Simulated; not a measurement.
# F12K2Nb2, a composed functional: a self-consistent calculation at fixed positions

Program: an electronic-structure code (development build), plane waves with its own PAW datasets. The cell is strained, with displaced atoms. It was generated, and needn't be a real material.

## Input

Lengths are in Å, energies in eV and positions fractional. Keys for the starting density, mixing and convergence are left out.

```yaml
crystal:
  lattice:
    - [5.3037, -0.038698, -0.097282]
    - [-0.038698, 5.266208, 0.120389]
    - [-0.188742, 0.233574, 10.426462]
  atoms:
    - { symbol: F, position: [0.288148, 0.156288, 0.13934] }
    - { symbol: F, position: [0.122077, 0.725003, 0.875894] }
    - { symbol: F, position: [0.710638, 0.880073, 0.107039] }
    - { symbol: F, position: [0.861772, 0.268429, 0.905167] }
    - { symbol: F, position: [0.74121, 0.11622, 0.610542] }
    - { symbol: F, position: [0.83786, 0.695333, 0.374765] }
    - { symbol: F, position: [0.2412, 0.898339, 0.626022] }
    - { symbol: F, position: [0.072538, 0.216496, 0.39031] }
    - { symbol: F, position: [0.261338, 0.731167, 0.245948] }
    - { symbol: F, position: [0.674355, 0.703141, 0.742856] }
    - { symbol: F, position: [0.668196, 0.276471, 0.268882] }
    - { symbol: F, position: [0.341263, 0.287884, 0.745482] }
    - { symbol: K, position: [0.526389, 0.478593, 0.996745] }
    - { symbol: K, position: [0.500424, 0.484842, 0.488497] }
    - { symbol: Nb, position: [0.962997, 0.015541, 0.259455] }
    - { symbol: Nb, position: [0.989724, 0.964065, 0.760764] }
kpoints:
  mp_grid: { grid: [4, 4, 2], shift: [0.0, 0.0, 0.0] }
magnetization:
  spin_polarized: false
scf:
  occupations: { method: gaussian, width: 0.0188 }
  lower_state_search: "off"
hamiltonian:
  pseudopotentials: { kind: paw }
  xc:
    exchange: { pbe: { weight: 1.0, kappa: 1.221, mu: 0.1289 } }
    correlation: pbe
basis:
  ecutwfc: 420
```

## Result

- Free energy: -21626.7533 eV per cell, -1351.6721 eV per atom (its zero depends on the PAW datasets)
- Energy extrapolated to zero smearing: -21626.7533 eV per cell
- Valence electrons: 128
- k-points at the start of the run: 20
- Spin: not polarised

Electrons near each atom are the smooth valence density's integral over a sphere (radii in Å: F 0.96, K 1.40, Nb 1.40). The spheres may overlap, only waves up to 11 Å⁻¹ are summed, and the values aren't ionic charges.

| Atom | Electrons |
|---|---|
| F 1 | 6.59 |
| F 2 | 6.71 |
| F 3 | 6.61 |
| F 4 | 6.60 |
| F 5 | 6.62 |
| F 6 | 6.63 |
| F 7 | 6.62 |
| F 8 | 6.71 |
| F 9 | 6.60 |
| F 10 | 6.60 |
| F 11 | 6.63 |
| F 12 | 6.58 |
| K 13 | 7.86 |
| K 14 | 7.83 |
| Nb 15 | 11.14 |
| Nb 16 | 11.15 |

Long-wave Fourier components of the smooth valence density, as its integral over the cell times exp(-iG·r), in electrons:

| h k l | d, Å | Re | Im |
|---|---|---|---|
| 0 0 1 | 10.413 | -0.89 | -1.22 |
| 1 0 0 | 5.301 | 9.64 | 6.72 |
| 0 1 0 | 5.262 | 15.5 | -2.30 |
| 0 0 2 | 5.207 | -26.0 | 3.59 |
| 1 0 -1 | 4.794 | -3.86 | 0.30 |
| 0 1 1 | 4.784 | -6.30 | 0.20 |
| 1 0 1 | 4.657 | 0.71 | -0.87 |
| 0 1 -1 | 4.614 | 2.51 | 1.84 |
| 0 1 2 | 3.787 | -21.1 | -23.2 |
| 1 0 -2 | 3.783 | -11.0 | -15.8 |
| 1 -1 0 | 3.760 | 25.2 | -4.83 |
| 1 1 0 | 3.709 | 27.3 | 3.49 |
| 1 0 2 | 3.650 | -19.6 | 23.8 |
| 0 1 -2 | 3.621 | -21.0 | 13.6 |

This state isn't known to be the ground state.
